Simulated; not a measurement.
# Ca2Si2O8, r2SCAN: a self-consistent calculation at fixed positions

Program: an electronic-structure code (development build), plane waves with its own PAW datasets. The cell is a known structure type with other elements put in, at an estimated volume. It was generated, and needn't be a real material.

## Input

Lengths are in Å, energies in eV and positions fractional. Keys for the starting density, mixing and convergence are left out.

```yaml
crystal:
  lattice:
    - [0.0, 5.250886, 0.0]
    - [5.250886, 0.0, 0.0]
    - [2.625443, 2.625443, -5.697253]
  atoms:
    - { symbol: Ca, position: [0.875, 0.625, 0.75] }
    - { symbol: Ca, position: [0.125, 0.375, 0.25] }
    - { symbol: Si, position: [0.375, 0.125, 0.75] }
    - { symbol: Si, position: [0.625, 0.875, 0.25] }
    - { symbol: O, position: [0.21999, 0.36066, 0.58272] }
    - { symbol: O, position: [0.86066, 0.19729, 0.08272] }
    - { symbol: O, position: [0.69729, 0.05662, 0.58272] }
    - { symbol: O, position: [0.55662, 0.71999, 0.08272] }
    - { symbol: O, position: [0.78001, 0.63934, 0.41728] }
    - { symbol: O, position: [0.13934, 0.80271, 0.91728] }
    - { symbol: O, position: [0.30271, 0.94338, 0.41728] }
    - { symbol: O, position: [0.44338, 0.28001, 0.91728] }
kpoints:
  mp_grid: { grid: [4, 4, 3], shift: [0.0, 0.0, 0.5] }
magnetization:
  spin_polarized: false
scf:
  occupations: { method: cold, width: 0.1453 }
  lower_state_search: "off"
hamiltonian:
  pseudopotentials: { kind: paw }
  xc: r2scan
basis:
  ecutwfc: 500
```

## Result

- Free energy: -9473.9066 eV per cell, -789.4922 eV per atom (its zero depends on the PAW datasets)
- Energy extrapolated to zero smearing: -9473.9033 eV per cell
- Valence electrons: 76
- k-points at the start of the run: 26
- Spin: not polarised

Electrons near each atom are the smooth valence density's integral over a sphere (radii in Å: Ca 1.40, Si 1.40, O 0.95). The spheres may overlap, only waves up to 11 Å⁻¹ are summed, and the values aren't ionic charges.

| Atom | Electrons |
|---|---|
| Ca 1 | 8.41 |
| Ca 2 | 8.41 |
| Si 3 | 5.14 |
| Si 4 | 5.14 |
| O 5 | 5.60 |
| O 6 | 5.60 |
| O 7 | 5.60 |
| O 8 | 5.60 |
| O 9 | 5.60 |
| O 10 | 5.60 |
| O 11 | 5.60 |
| O 12 | 5.60 |

Long-wave Fourier components of the smooth valence density, as its integral over the cell times exp(-iG·r), in electrons:

| h k l | d, Å | Re | Im |
|---|---|---|---|
| 0 1 0 | 4.769 | -2.94 | 0.00 |
| 0 1 1 | 4.769 | -2.94 | 0.00 |
| 1 0 0 | 4.769 | 2.94 | 0.00 |
| 1 0 1 | 4.769 | -2.94 | 0.00 |
| 1 1 0 | 3.111 | -14.2 | 0.00 |
| 1 1 2 | 3.111 | 14.2 | 0.00 |
| 1 -1 1 | 3.111 | 14.2 | 0.00 |
| 1 -1 -1 | 3.111 | -14.2 | 0.00 |
| 0 1 2 | 3.078 | 0.39 | 0.00 |
| 0 1 -1 | 3.078 | 0.39 | 0.00 |
| 1 0 2 | 3.078 | -0.39 | 0.00 |
| 1 0 -1 | 3.078 | 0.39 | 0.00 |
| 0 0 2 | 2.849 | 5.18 | 0.00 |
| 0 2 1 | 2.625 | -10.3 | 0.00 |

This state isn't known to be the ground state.
